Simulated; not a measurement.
# Zr4Cu2, PBE: a self-consistent calculation at fixed positions

Program: an electronic-structure code (development build), plane waves with its own PAW datasets. The cell matches entry 4310034 of the Crystallography Open Database, at 1.025 times its volume per atom.

## Input

Lengths are in Å, energies in eV and positions fractional. Keys for the starting density, mixing and convergence are left out.

```yaml
crystal:
  lattice:
    - [0.0, 0.0, 3.608402]
    - [5.756431, -4.085791, 1.804201]
    - [3.673372, 4.085791, -1.804201]
  atoms:
    - { symbol: Zr, position: [0.2423, 0.84, 0.3246] }
    - { symbol: Zr, position: [0.7577, 0.16, 0.6754] }
    - { symbol: Zr, position: [0.0991, 0.5735, 0.7717] }
    - { symbol: Zr, position: [0.9009, 0.4265, 0.2283] }
    - { symbol: Cu, position: [0.534, 0.847, 0.915] }
    - { symbol: Cu, position: [0.466, 0.153, 0.085] }
kpoints:
  mp_grid: { grid: [5, 3, 4], shift: [0.5, 0.5, 0.5] }
magnetization:
  spin_polarized: false
scf:
  occupations: { method: fermi_dirac }
  lower_state_search: "off"
hamiltonian:
  pseudopotentials: { kind: paw }
  xc: pbe
basis:
  ecutwfc: 420
```

## Result

- Free energy: -29985.1529 eV per cell, -4997.5255 eV per atom (its zero depends on the PAW datasets)
- Energy extrapolated to zero smearing: -29985.0055 eV per cell
- Valence electrons: 86
- k-points at the start of the run: 30
- Spin: not polarised

Electrons near each atom are the smooth valence density's integral over a sphere (radii in Å: Zr 1.40, Cu 1.40). The spheres may overlap, only waves up to 11 Å⁻¹ are summed, and the values aren't ionic charges.

| Atom | Electrons |
|---|---|
| Zr 1 | 9.74 |
| Zr 2 | 9.74 |
| Zr 3 | 9.85 |
| Zr 4 | 9.85 |
| Cu 5 | 18.55 |
| Cu 6 | 18.55 |

Long-wave Fourier components of the smooth valence density, as its integral over the cell times exp(-iG·r), in electrons:

| h k l | d, Å | Re | Im |
|---|---|---|---|
| 0 1 0 | 7.012 | 13.1 | 0.00 |
| 0 0 1 | 5.458 | 24.0 | 0.00 |
| 0 1 1 | 4.569 | 1.62 | 0.00 |
| 0 1 -1 | 4.086 | 19.0 | 0.00 |
| 0 2 0 | 3.506 | -8.24 | 0.00 |
| 1 0 -1 | 3.356 | -17.1 | 0.00 |
| 1 1 0 | 3.356 | -17.1 | 0.00 |
| 1 0 0 | 3.301 | -18.5 | 0.00 |
| 1 1 -1 | 3.301 | -18.5 | 0.00 |
| 0 2 1 | 3.117 | -0.13 | 0.00 |
| 1 2 0 | 2.812 | 13.6 | 0.00 |
| 1 -1 -1 | 2.812 | 13.6 | 0.00 |
| 0 2 -1 | 2.807 | -9.08 | 0.00 |
| 0 0 2 | 2.729 | -2.73 | 0.00 |

This state isn't known to be the ground state.
